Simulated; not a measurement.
# Ba4Si2, r2SCAN: a self-consistent calculation at fixed positions

Program: an electronic-structure code (development build), plane waves with its own PAW datasets. The cell is a known structure type with other elements put in, then strained and with its atoms displaced. It was generated, and needn't be a real material.

## Input

Lengths are in Å, energies in eV and positions fractional. Keys for the starting density, mixing and convergence are left out.

```yaml
crystal:
  lattice:
    - [-0.01214, 5.176123, -0.010647]
    - [5.353698, -0.01214, -0.017056]
    - [2.699638, 2.600007, -8.583964]
  atoms:
    - { symbol: Ba, position: [0.472894, 0.006505, 0.003994] }
    - { symbol: Ba, position: [0.996839, 0.485518, 0.993542] }
    - { symbol: Ba, position: [0.341927, 0.316729, 0.3491] }
    - { symbol: Ba, position: [0.671199, 0.6609, 0.663735] }
    - { symbol: Si, position: [0.149785, 0.132584, 0.735728] }
    - { symbol: Si, position: [0.855224, 0.890526, 0.27098] }
kpoints:
  mp_grid: { grid: [4, 4, 2], shift: [0.5, 0.0, 0.5] }
magnetization:
  spin_polarized: false
scf:
  occupations: { method: fermi_dirac }
  lower_state_search: "off"
hamiltonian:
  pseudopotentials: { kind: paw }
  xc: r2scan
basis:
  ecutwfc: 500
```

## Result

- Free energy: -25137.2406 eV per cell, -4189.5401 eV per atom (its zero depends on the PAW datasets)
- Energy extrapolated to zero smearing: -25137.1597 eV per cell
- Valence electrons: 48
- k-points at the start of the run: 16
- Spin: not polarised

Electrons near each atom are the smooth valence density's integral over a sphere (radii in Å: Ba 1.40, Si 1.40). The spheres may overlap, only waves up to 11 Å⁻¹ are summed, and the values aren't ionic charges.

| Atom | Electrons |
|---|---|
| Ba 1 | 7.42 |
| Ba 2 | 7.42 |
| Ba 3 | 7.34 |
| Ba 4 | 7.34 |
| Si 5 | 3.02 |
| Si 6 | 2.99 |

Long-wave Fourier components of the smooth valence density, as the integral over the cell of the density times exp(-iG·r), in electrons:

| h k l | d, Å | Re | Im |
|---|---|---|---|
| 0 0 1 | 8.570 | 6.88 | 0.52 |
| 0 1 1 | 5.120 | -2.74 | -1.81 |
| 0 1 0 | 5.101 | -1.93 | -1.61 |
| 1 0 1 | 4.961 | -1.46 | -0.24 |
| 1 0 0 | 4.949 | -3.08 | -0.77 |
| 0 0 2 | 4.285 | 2.16 | 0.72 |
| 0 1 2 | 3.919 | 6.56 | -1.01 |
| 0 1 -1 | 3.894 | 6.79 | 0.91 |
| 1 0 2 | 3.844 | 6.70 | -1.11 |
| 1 0 -1 | 3.828 | 6.50 | -1.07 |
| 1 -1 0 | 3.730 | 3.68 | -1.48 |
| 1 1 1 | 3.713 | 3.70 | -1.69 |
| 1 -1 -1 | 3.422 | -13.3 | -0.30 |
| 1 -1 1 | 3.418 | -13.0 | 0.10 |

This state isn't known to be the ground state.
